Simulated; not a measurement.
# Se4I4As4S, PBE: a self-consistent calculation at fixed positions

Program: an electronic-structure code (development build), plane waves with its own PAW datasets. The cell is a crystal's, with a point defect. It was generated, and needn't be a real material.

## Input

Lengths are in Å, energies in eV and positions fractional. Keys for the starting density, mixing and convergence are left out.

```yaml
crystal:
  lattice:
    - [9.046445, -0.100256, -0.236882]
    - [-0.047513, 4.364743, -0.058201]
    - [-0.936593, -0.128019, 9.932069]
  atoms:
    - { symbol: Se, position: [0.107001, 0.011262, 0.176087] }
    - { symbol: Se, position: [0.412159, 0.570456, 0.316247] }
    - { symbol: Se, position: [0.899218, 0.971082, 0.826864] }
    - { symbol: Se, position: [0.588573, 0.465046, 0.67841] }
    - { symbol: I, position: [0.286822, 0.49986, 0.919454] }
    - { symbol: I, position: [0.234927, 0.982393, 0.584799] }
    - { symbol: I, position: [0.728676, 0.545436, 0.075548] }
    - { symbol: I, position: [0.759838, 0.986311, 0.410003] }
    - { symbol: As, position: [0.354692, 0.128206, 0.152349] }
    - { symbol: As, position: [0.142735, 0.651903, 0.375366] }
    - { symbol: As, position: [0.657491, 0.849012, 0.882008] }
    - { symbol: As, position: [0.851848, 0.334028, 0.637926] }
    - { symbol: S, position: [0.981111, 0.443704, 0.910446] }
kpoints:
  mp_grid: { grid: [2, 4, 2], shift: [0.0, 0.5, 0.5] }
magnetization:
  spin_polarized: false
scf:
  occupations: { method: gaussian, width: 0.1162 }
  lower_state_search: "off"
hamiltonian:
  pseudopotentials: { kind: paw }
  xc: pbe
basis:
  ecutwfc: 420
```

## Result

- Free energy: -72252.8731 eV per cell, -5557.9133 eV per atom (its zero depends on the PAW datasets)
- Energy extrapolated to zero smearing: -72252.8623 eV per cell
- Valence electrons: 198
- k-points at the start of the run: 8
- Spin: not polarised

Electrons near each atom are the smooth valence density's integral over a sphere (radii in Å: Se 1.40, I 1.40, As 1.40, S 1.32). The spheres may overlap, only waves up to 11 Å⁻¹ are summed, and the values aren't ionic charges.

| Atom | Electrons |
|---|---|
| Se 1 | 14.99 |
| Se 2 | 14.87 |
| Se 3 | 15.17 |
| Se 4 | 14.84 |
| I 5 | 15.03 |
| I 6 | 15.07 |
| I 7 | 15.14 |
| I 8 | 15.04 |
| As 9 | 13.85 |
| As 10 | 13.77 |
| As 11 | 14.03 |
| As 12 | 13.80 |
| S 13 | 5.30 |

Long-wave Fourier components of the smooth valence density, as its integral over the cell times exp(-iG·r), in electrons:

| h k l | d, Å | Re | Im |
|---|---|---|---|
| 0 0 1 | 9.901 | 6.11 | 1.39 |
| 1 0 0 | 8.982 | 1.22 | 1.47 |
| 1 0 -1 | 7.091 | 29.8 | -1.06 |
| 1 0 1 | 6.287 | -35.3 | 7.69 |
| 0 0 2 | 4.951 | -8.93 | 5.41 |
| 1 0 -2 | 4.575 | 8.02 | -0.28 |
| 2 0 0 | 4.491 | -41.6 | 2.46 |
| 0 1 0 | 4.363 | 0.20 | 9.45 |
| 2 0 -1 | 4.289 | 4.86 | 1.62 |
| 1 0 2 | 4.131 | -1.71 | 7.11 |
| 0 1 -1 | 4.034 | -13.9 | 7.08 |
| 1 -1 0 | 3.963 | 26.1 | 1.66 |
| 0 1 1 | 3.952 | 2.03 | -3.99 |
| 2 0 1 | 3.917 | -2.91 | 4.82 |

This state isn't known to be the ground state.
